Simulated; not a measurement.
# O4Al2Bi2, a composed functional: a self-consistent calculation at fixed positions

Program: an electronic-structure code (development build), plane waves with its own PAW datasets. The cell is a known structure type with other elements put in, at an estimated volume. It was generated, and needn't be a real material.

## Input

Lengths are in Å, energies in eV and positions fractional. Keys for the starting density, mixing and convergence are left out.

```yaml
crystal:
  lattice:
    - [0.0, 3.757351, 3.757351]
    - [3.757351, 0.0, 3.757351]
    - [3.757351, 3.757351, 0.0]
  atoms:
    - { symbol: O, position: [0.125, 0.125, 0.125] }
    - { symbol: O, position: [0.625, 0.125, 0.125] }
    - { symbol: O, position: [0.125, 0.125, 0.625] }
    - { symbol: O, position: [0.125, 0.625, 0.125] }
    - { symbol: Al, position: [0.0, 0.0, 0.0] }
    - { symbol: Al, position: [0.25, 0.25, 0.25] }
    - { symbol: Bi, position: [0.5, 0.5, 0.5] }
    - { symbol: Bi, position: [0.75, 0.75, 0.75] }
kpoints:
  mp_grid: { grid: [4, 4, 4], shift: [0.0, 0.0, 0.0] }
magnetization:
  spin_polarized: false
scf:
  occupations: { method: fermi_dirac }
  lower_state_search: "off"
hamiltonian:
  pseudopotentials: { kind: paw }
  xc: { exchange: r2scan, correlation: pbesol }
basis:
  ecutwfc: 500
```

## Result

- Free energy: -28220.0246 eV per cell, -3527.5031 eV per atom (its zero depends on the PAW datasets)
- Energy extrapolated to zero smearing: -28219.9770 eV per cell
- Valence electrons: 60
- k-points at the start of the run: 8
- Spin: not polarised

Electrons near each atom are the smooth valence density's integral over a sphere (radii in Å: O 0.95, Al 1.40, Bi 1.40). The spheres may overlap, only waves up to 11 Å⁻¹ are summed, and the values aren't ionic charges.

| Atom | Electrons |
|---|---|
| O 1 | 6.00 |
| O 2 | 6.00 |
| O 3 | 6.00 |
| O 4 | 6.00 |
| Al 5 | 6.59 |
| Al 6 | 6.59 |
| Bi 7 | 12.63 |
| Bi 8 | 12.63 |

Long-wave Fourier components of the smooth valence density, as its integral over the cell times exp(-iG·r), in electrons:

| h k l | d, Å | Re | Im |
|---|---|---|---|
| 0 0 1 | 4.339 | -1.70 | 1.70 |
| 0 1 0 | 4.339 | -1.70 | 1.70 |
| 1 0 0 | 4.339 | -1.70 | 1.70 |
| 1 1 1 | 4.339 | -1.70 | -1.70 |
| 1 2 1 | 2.657 | 14.2 | 0.00 |
| 2 1 1 | 2.657 | 14.2 | 0.00 |
| 0 1 -1 | 2.657 | 14.2 | 0.00 |
| 1 0 -1 | 2.657 | 14.2 | 0.00 |
| 1 1 2 | 2.657 | 14.2 | 0.00 |
| 1 -1 0 | 2.657 | 14.2 | 0.00 |
| 0 1 2 | 2.266 | -10.5 | -10.5 |
| 0 2 1 | 2.266 | -10.5 | -10.5 |
| 1 0 2 | 2.266 | -10.5 | -10.5 |
| 1 1 -1 | 2.266 | -10.5 | 10.5 |

This state isn't known to be the ground state.
